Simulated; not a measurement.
# Mn2Pt2Sb2, PBE with spin-orbit coupling: a self-consistent calculation at fixed positions

Program: an electronic-structure code (development build), plane waves with its own PAW datasets. The cell is strained, with displaced atoms. It was generated, and needn't be a real material.

## Input

Lengths are in Å, energies in eV and positions fractional. Keys for the starting density, mixing and convergence are left out.

```yaml
crystal:
  lattice:
    - [-6.094557, 3.129809, 3.20171]
    - [3.010692, 0.017337, 3.1112]
    - [3.032351, 3.104277, -0.004322]
  atoms:
    - { symbol: Mn, position: [0.143377, 0.394026, 0.38754] }
    - { symbol: Mn, position: [0.655589, 0.885508, 0.905099] }
    - { symbol: Pt, position: [0.257324, 0.806588, 0.686629] }
    - { symbol: Pt, position: [0.766856, 0.269074, 0.182067] }
    - { symbol: Sb, position: [0.029097, 0.007107, 0.088099] }
    - { symbol: Sb, position: [0.522663, 0.464598, 0.588838] }
kpoints:
  mp_grid: { grid: [3, 5, 5], shift: [0.5, 0.5, 0.0] }
magnetization:
  noncollinear: true
  spin_orbit: true
scf:
  occupations: { method: fermi_dirac, width: 0.0207 }
hamiltonian:
  pseudopotentials: { kind: paw_fr }
  xc: pbe
basis:
  ecutwfc: 420
```

## Result

- Free energy: -45884.5671 eV per cell, -7647.4278 eV per atom (its zero depends on the PAW datasets)
- Energy extrapolated to zero smearing: -45884.5573 eV per cell
- Valence electrons: 96
- k-points at the start of the run: 38
- Spin: spinor wavefunctions, with every site's spin moment under 0.01 μB

Electrons near each atom are the smooth valence density's integral over a sphere (radii in Å: Mn 1.40, Pt 1.40, Sb 1.40). The spheres may overlap, only waves up to 11 Å⁻¹ are summed, and the values aren't ionic charges.

| Atom | Electrons |
|---|---|
| Mn 1 | 14.75 |
| Mn 2 | 14.72 |
| Pt 3 | 16.97 |
| Pt 4 | 17.02 |
| Sb 5 | 13.30 |
| Sb 6 | 13.20 |

Long-wave Fourier components of the smooth valence density, as its integral over the cell times exp(-iG·r), in electrons:

| h k l | d, Å | Re | Im |
|---|---|---|---|
| 1 0 0 | 7.207 | 1.76 | 0.02 |
| 0 1 0 | 3.737 | 2.80 | -2.98 |
| 0 0 1 | 3.733 | 1.13 | -0.85 |
| 1 -1 -1 | 3.665 | -4.51 | 3.05 |
| 2 0 0 | 3.604 | -12.5 | -24.5 |
| 1 0 -1 | 3.571 | -2.86 | 42.2 |
| 0 1 1 | 3.563 | -1.37 | 8.99 |
| 1 -1 0 | 3.538 | -3.55 | 13.8 |
| 1 1 0 | 3.134 | 18.6 | -3.02 |
| 1 0 1 | 3.106 | 14.4 | 1.56 |
| 2 -1 -1 | 3.034 | 17.0 | -2.73 |
| 1 1 1 | 2.868 | 0.04 | -0.59 |
| 2 0 -1 | 2.845 | -1.35 | 0.49 |
| 2 -1 0 | 2.809 | -4.04 | 2.84 |

A later search on this cell and these settings reached a state 271 meV per atom lower, so the state above isn't the ground state.
